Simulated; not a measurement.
# Cl6K2Mn, PBE: a self-consistent calculation at fixed positions

Program: an electronic-structure code (development build), plane waves with its own PAW datasets. The cell is strained, with displaced atoms. It was generated, and needn't be a real material.

## Input

Lengths are in Å, energies in eV and positions fractional. Keys for the starting density, mixing and convergence are left out.

```yaml
crystal:
  lattice:
    - [0.000158, 4.950252, 4.949513]
    - [4.954454, 0.000602, 4.949069]
    - [4.964182, 4.959536, -0.009125]
  atoms:
    - { symbol: Cl, position: [0.769153, 0.231761, 0.231755] }
    - { symbol: Cl, position: [0.221846, 0.783873, 0.227692] }
    - { symbol: Cl, position: [0.239247, 0.771817, 0.759094] }
    - { symbol: Cl, position: [0.754219, 0.262131, 0.748381] }
    - { symbol: Cl, position: [0.229687, 0.239445, 0.774236] }
    - { symbol: Cl, position: [0.772251, 0.774612, 0.218861] }
    - { symbol: K, position: [0.238486, 0.2499, 0.247557] }
    - { symbol: K, position: [0.753118, 0.74117, 0.742438] }
    - { symbol: Mn, position: [0.003632, 0.995632, 0.001567] }
kpoints:
  mp_grid: { grid: [3, 3, 3], shift: [0.0, 0.0, 0.5] }
magnetization:
  spin_polarized: false
scf:
  occupations: { method: fermi_dirac }
  lower_state_search: "off"
hamiltonian:
  pseudopotentials: { kind: paw }
  xc: pbe
basis:
  ecutwfc: 420
```

## Result

- Free energy: -13462.4685 eV per cell, -1495.8298 eV per atom (its zero depends on the PAW datasets)
- Energy extrapolated to zero smearing: -13462.2766 eV per cell
- Valence electrons: 75
- k-points at the start of the run: 14
- Spin: not polarised

Electrons near each atom are the smooth valence density's integral over a sphere (radii in Å: Cl 1.28, K 1.40, Mn 1.40). The spheres may overlap, only waves up to 11 Å⁻¹ are summed, and the values aren't ionic charges.

| Atom | Electrons |
|---|---|
| Cl 1 | 6.19 |
| Cl 2 | 6.22 |
| Cl 3 | 6.18 |
| Cl 4 | 6.15 |
| Cl 5 | 6.18 |
| Cl 6 | 6.20 |
| K 7 | 7.78 |
| K 8 | 7.78 |
| Mn 9 | 14.68 |

Long-wave Fourier components of the smooth valence density, as the integral over the cell of the density times exp(-iG·r), in electrons:

| h k l | d, Å | Re | Im |
|---|---|---|---|
| 0 0 1 | 5.733 | 16.7 | 0.08 |
| 1 1 1 | 5.719 | 16.5 | -0.08 |
| 1 0 0 | 5.719 | 17.7 | -0.19 |
| 0 1 0 | 5.718 | 16.3 | 0.06 |
| 0 1 1 | 4.959 | 10.1 | -1.79 |
| 1 0 1 | 4.955 | 10.1 | -2.66 |
| 1 1 0 | 4.954 | 10.2 | -1.33 |
| 1 1 2 | 3.509 | 14.2 | 0.26 |
| 1 0 -1 | 3.508 | 14.5 | 0.48 |
| 0 1 -1 | 3.506 | 14.6 | 2.44 |
| 1 -1 0 | 3.502 | 14.4 | -1.98 |
| 1 2 1 | 3.501 | 14.2 | 1.17 |
| 2 1 1 | 3.500 | 14.2 | 0.28 |
| 0 1 2 | 2.994 | 10.8 | 0.03 |

This state isn't known to be the ground state. Spin polarisation was switched off, and a magnetic state may lie much lower.
